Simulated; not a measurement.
# MnSb2O6, BLYP: a self-consistent calculation at fixed positions

Program: an electronic-structure code (development build), plane waves with its own PAW datasets. The cell is strained, with displaced atoms. It was generated, and needn't be a real material.

## Input

Lengths are in Å, energies in eV and positions fractional. Keys for the starting density, mixing and convergence are left out.

```yaml
crystal:
  lattice:
    - [5.281032, 0.058272, -0.034482]
    - [-2.590046, 4.653345, -0.020107]
    - [-0.030881, -0.038622, 4.789394]
  atoms:
    - { symbol: Mn, position: [0.994384, 0.988738, 0.003083] }
    - { symbol: Sb, position: [0.349589, 0.673531, 0.493561] }
    - { symbol: Sb, position: [0.654768, 0.32298, 0.508151] }
    - { symbol: O, position: [0.36346, 0.001848, 0.277031] }
    - { symbol: O, position: [0.00083, 0.357193, 0.270886] }
    - { symbol: O, position: [0.636067, 0.642689, 0.245403] }
    - { symbol: O, position: [0.992855, 0.640766, 0.755242] }
    - { symbol: O, position: [0.624167, 0.972924, 0.728998] }
    - { symbol: O, position: [0.356263, 0.364577, 0.742813] }
kpoints:
  mp_grid: { grid: [4, 4, 4], shift: [0.5, 0.0, 0.5] }
magnetization:
  spin_polarized: false
scf:
  occupations: { method: gaussian, width: 0.2229 }
  lower_state_search: "off"
hamiltonian:
  pseudopotentials: { kind: paw }
  xc: blyp
basis:
  ecutwfc: 420
```

## Result

- Free energy: -20318.4568 eV per cell, -2257.6063 eV per atom (its zero depends on the PAW datasets)
- Energy extrapolated to zero smearing: -20318.3458 eV per cell
- Valence electrons: 81
- k-points at the start of the run: 32
- Spin: not polarised

Electrons near each atom are the smooth valence density's integral over a sphere (radii in Å: Mn 1.40, Sb 1.40, O 0.95). The spheres may overlap, only waves up to 11 Å⁻¹ are summed, and the values aren't ionic charges.

| Atom | Electrons |
|---|---|
| Mn 1 | 13.84 |
| Sb 2 | 13.73 |
| Sb 3 | 13.48 |
| O 4 | 5.73 |
| O 5 | 5.64 |
| O 6 | 5.66 |
| O 7 | 5.60 |
| O 8 | 5.75 |
| O 9 | 5.67 |

Long-wave Fourier components of the smooth valence density, as its integral over the cell times exp(-iG·r), in electrons:

| h k l | d, Å | Re | Im |
|---|---|---|---|
| 0 0 1 | 4.789 | -12.6 | -0.04 |
| 0 1 0 | 4.681 | -0.86 | 1.75 |
| 1 0 0 | 4.642 | -3.99 | 0.39 |
| 1 -1 0 | 4.557 | -0.56 | 0.50 |
| 0 1 -1 | 3.374 | 18.5 | 2.19 |
| 1 0 -1 | 3.365 | 22.7 | 1.04 |
| 0 1 1 | 3.321 | 18.0 | 1.13 |
| 1 -1 -1 | 3.307 | 19.8 | -1.20 |
| 1 0 1 | 3.302 | 21.5 | 0.35 |
| 1 -1 1 | 3.296 | 21.4 | -1.03 |
| 1 1 0 | 2.712 | 12.4 | 0.09 |
| 1 -2 0 | 2.661 | 13.6 | -1.43 |
| 2 -1 0 | 2.640 | 13.8 | -1.12 |
| 0 0 2 | 2.394 | 1.58 | 0.42 |

This state isn't known to be the ground state.
